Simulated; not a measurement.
# K3Ag3As2, PBE0: a self-consistent calculation at fixed positions

Program: an electronic-structure code (development build), plane waves with its own PAW datasets. The cell is strained, with displaced atoms. It was generated, and needn't be a real material.

## Input

Lengths are in Å, energies in eV and positions fractional. Keys for the starting density, mixing and convergence are left out.

```yaml
crystal:
  lattice:
    - [3.119544, 5.241802, -0.063831]
    - [-3.102279, 5.231834, -0.031117]
    - [-3.146901, 1.67549, 7.116577]
  atoms:
    - { symbol: K, position: [0.511693, 0.988247, 0.502657] }
    - { symbol: Ag, position: [0.504465, 0.507165, 0.999138] }
    - { symbol: Ag, position: [0.001424, 0.494929, 0.002784] }
    - { symbol: Ag, position: [0.49081, 0.002044, 0.001306] }
    - { symbol: K, position: [0.096483, 0.814223, 0.275448] }
    - { symbol: K, position: [0.900325, 0.189278, 0.719191] }
    - { symbol: As, position: [0.752475, 0.495758, 0.259917] }
    - { symbol: As, position: [0.243879, 0.507173, 0.745256] }
kpoints:
  mp_grid: { grid: [2, 2, 2], shift: [0, 0, 0] }
magnetization:
  spin_polarized: false
scf:
  occupations: { method: fermi_dirac }
hamiltonian:
  pseudopotentials: { kind: paw }
  xc: pbe0
basis:
  ecutwfc: 420
```

## Result

The hybrid ran on the mesh above. Its free energy and density were then corrected to a 4×4×3 mesh, by adding the change that a PBE run showed between the two meshes.

- Free energy: -37113.9612 eV per cell, -4639.2452 eV per atom (its zero depends on the PAW datasets)
- Valence electrons: 114
- k-points at the start of the run: 8
- Spin: not polarised

Electrons near each atom are the smooth valence density's integral over a sphere (radii in Å: K 1.40, Ag 1.40, As 1.40). The spheres may overlap, only waves up to 11 Å⁻¹ are summed, and the values aren't ionic charges.

| Atom | Electrons |
|---|---|
| K 1 | 7.79 |
| Ag 2 | 18.16 |
| Ag 3 | 18.10 |
| Ag 4 | 18.11 |
| K 5 | 7.83 |
| K 6 | 7.84 |
| As 7 | 14.11 |
| As 8 | 14.10 |

Long-wave Fourier components of the smooth valence density, as its integral over the cell times exp(-iG·r), in electrons:

| h k l | d, Å | Re | Im |
|---|---|---|---|
| 0 0 1 | 7.115 | 40.8 | -0.25 |
| 0 1 1 | 5.182 | -11.2 | -0.27 |
| 1 0 0 | 5.173 | -11.1 | 0.01 |
| 1 1 0 | 5.107 | -11.2 | -2.31 |
| 1 0 -1 | 4.823 | -29.0 | -1.52 |
| 0 1 0 | 4.777 | -29.5 | 0.68 |
| 1 1 1 | 4.667 | -29.4 | -1.43 |
| 0 1 2 | 3.775 | 6.32 | -0.80 |
| 1 1 -1 | 3.772 | 6.38 | -1.83 |
| 1 0 1 | 3.746 | 5.88 | -1.65 |
| 0 0 2 | 3.557 | 14.7 | -0.39 |
| 1 0 -2 | 3.369 | -28.3 | 0.41 |
| 0 1 -1 | 3.335 | -27.9 | -0.23 |
| 1 1 2 | 3.280 | -27.6 | -1.28 |

This state isn't known to be the ground state.
